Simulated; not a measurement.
# I6CsBr, r2SCAN: a self-consistent calculation at fixed positions

Program: an electronic-structure code (development build), plane waves with its own PAW datasets. The cell is a known structure type with other elements put in, then strained and with its atoms displaced. It was generated, and needn't be a real material.

## Input

Lengths are in Å, energies in eV and positions fractional. Keys for the starting density, mixing and convergence are left out.

```yaml
crystal:
  lattice:
    - [6.919897, 0.035806, 0.007009]
    - [-0.747894, 6.857404, 0.000839]
    - [-0.781104, -0.878477, 6.978857]
  atoms:
    - { symbol: I, position: [0.09867, 0.803182, 0.695609] }
    - { symbol: I, position: [0.712949, 0.095189, 0.80453] }
    - { symbol: I, position: [0.803741, 0.702697, 0.06859] }
    - { symbol: I, position: [0.90951, 0.162164, 0.290814] }
    - { symbol: I, position: [0.277256, 0.917161, 0.179648] }
    - { symbol: I, position: [0.196014, 0.28306, 0.929097] }
    - { symbol: Cs, position: [0.512731, 0.510885, 0.490383] }
    - { symbol: Br, position: [0.982596, 0.992599, 0.981357] }
kpoints:
  mp_grid: { grid: [3, 3, 3], shift: [0.5, 0.5, 0.0] }
magnetization:
  spin_polarized: false
scf:
  occupations: { method: fermi_dirac, width: 0.1333 }
  lower_state_search: "off"
hamiltonian:
  pseudopotentials: { kind: paw }
  xc: r2scan
basis:
  ecutwfc: 500
```

## Result

- Free energy: -53642.7494 eV per cell, -6705.3437 eV per atom (its zero depends on the PAW datasets)
- Energy extrapolated to zero smearing: -53642.7412 eV per cell
- Valence electrons: 118
- k-points at the start of the run: 14
- Spin: not polarised

Electrons near each atom are the smooth valence density's integral over a sphere (radii in Å: I 1.40, Cs 1.40, Br 1.40). The spheres may overlap, only waves up to 11 Å⁻¹ are summed, and the values aren't ionic charges.

| Atom | Electrons |
|---|---|
| I 1 | 15.14 |
| I 2 | 15.24 |
| I 3 | 15.21 |
| I 4 | 15.16 |
| I 5 | 15.20 |
| I 6 | 15.20 |
| Cs 7 | 6.66 |
| Br 8 | 6.90 |

Long-wave Fourier components of the smooth valence density, as its integral over the cell times exp(-iG·r), in electrons:

| h k l | d, Å | Re | Im |
|---|---|---|---|
| 0 0 1 | 6.980 | 29.0 | 0.61 |
| 1 0 0 | 6.831 | 27.9 | 0.28 |
| 0 1 0 | 6.808 | 29.7 | 0.85 |
| 1 0 -1 | 5.213 | 9.26 | 0.16 |
| 0 1 -1 | 5.207 | 8.78 | 0.04 |
| 1 -1 0 | 5.131 | 10.3 | -1.57 |
| 1 0 1 | 4.607 | 9.86 | -0.92 |
| 0 1 1 | 4.597 | 10.1 | -2.85 |
| 1 1 0 | 4.563 | 15.0 | 0.46 |
| 1 1 -1 | 4.146 | 6.48 | -0.97 |
| 1 -1 1 | 4.137 | 13.4 | -5.03 |
| 1 -1 -1 | 4.132 | 11.8 | 3.06 |
| 1 1 1 | 3.559 | -54.3 | -2.69 |
| 0 0 2 | 3.490 | -13.2 | -1.77 |

This state isn't known to be the ground state.
